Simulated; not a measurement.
# Ca2Pd6O8, PBE: a self-consistent calculation at fixed positions

Program: an electronic-structure code (development build), plane waves with its own PAW datasets. The cell is strained, with displaced atoms. It was generated, and needn't be a real material.

## Input

Lengths are in Å, energies in eV and positions fractional. Keys for the starting density, mixing and convergence are left out.

```yaml
crystal:
  lattice:
    - [5.653041, 0.052367, -0.096526]
    - [0.052367, 5.810042, 0.028189]
    - [-0.096526, 0.028189, 5.732823]
  atoms:
    - { symbol: Ca, position: [0.000806, 0.991461, 0.997649] }
    - { symbol: Ca, position: [0.498894, 0.492166, 0.502433] }
    - { symbol: Pd, position: [0.26632, 0.989504, 0.496998] }
    - { symbol: Pd, position: [0.496278, 0.745816, 0.997918] }
    - { symbol: Pd, position: [0.745627, 0.998956, 0.493925] }
    - { symbol: Pd, position: [0.504725, 0.254348, 0.995767] }
    - { symbol: Pd, position: [0.006063, 0.50033, 0.752503] }
    - { symbol: Pd, position: [0.995072, 0.494302, 0.243753] }
    - { symbol: O, position: [0.251551, 0.240238, 0.249664] }
    - { symbol: O, position: [0.249799, 0.755015, 0.741518] }
    - { symbol: O, position: [0.749201, 0.744102, 0.250013] }
    - { symbol: O, position: [0.743027, 0.239822, 0.754828] }
    - { symbol: O, position: [0.753686, 0.751919, 0.752543] }
    - { symbol: O, position: [0.747236, 0.248636, 0.261391] }
    - { symbol: O, position: [0.249899, 0.262192, 0.754042] }
    - { symbol: O, position: [0.249882, 0.747021, 0.248941] }
kpoints:
  mp_grid: { grid: [3, 3, 3], shift: [0.0, 0.0, 0.5] }
magnetization:
  spin_polarized: false
scf:
  occupations: { method: fermi_dirac }
  lower_state_search: "off"
hamiltonian:
  pseudopotentials: { kind: paw }
  xc: pbe
basis:
  ecutwfc: 420
```

## Result

- Free energy: -50008.5568 eV per cell, -3125.5348 eV per atom (its zero depends on the PAW datasets)
- Energy extrapolated to zero smearing: -50008.5125 eV per cell
- Valence electrons: 176
- k-points at the start of the run: 14
- Spin: not polarised

Electrons near each atom are the smooth valence density's integral over a sphere (radii in Å: Ca 1.40, Pd 1.40, O 0.95). The spheres may overlap, only waves up to 11 Å⁻¹ are summed, and the values aren't ionic charges.

| Atom | Electrons |
|---|---|
| Ca 1 | 8.58 |
| Ca 2 | 8.59 |
| Pd 3 | 17.64 |
| Pd 4 | 17.66 |
| Pd 5 | 17.64 |
| Pd 6 | 17.74 |
| Pd 7 | 17.65 |
| Pd 8 | 17.61 |
| O 9 | 5.67 |
| O 10 | 5.72 |
| O 11 | 5.70 |
| O 12 | 5.68 |
| O 13 | 5.68 |
| O 14 | 5.72 |
| O 15 | 5.71 |
| O 16 | 5.68 |

Long-wave Fourier components of the smooth valence density, as its integral over the cell times exp(-iG·r), in electrons:

| h k l | d, Å | Re | Im |
|---|---|---|---|
| 0 1 0 | 5.809 | -0.64 | 0.67 |
| 0 0 1 | 5.730 | 0.62 | -0.01 |
| 1 0 0 | 5.650 | -2.30 | -0.04 |
| 0 1 1 | 4.101 | -15.8 | -1.12 |
| 1 0 -1 | 4.093 | -12.5 | 0.46 |
| 1 1 0 | 4.088 | -13.5 | 1.07 |
| 0 1 -1 | 4.059 | -15.1 | 0.36 |
| 1 -1 0 | 4.013 | -16.5 | -0.15 |
| 1 0 1 | 3.956 | -10.1 | -0.41 |
| 1 1 -1 | 3.356 | 3.32 | -0.25 |
| 1 -1 -1 | 3.337 | 2.96 | -0.47 |
| 1 1 1 | 3.301 | -1.46 | 0.15 |
| 1 -1 1 | 3.240 | 1.59 | 0.00 |
| 0 2 0 | 2.905 | -0.72 | 2.97 |

This state isn't known to be the ground state.
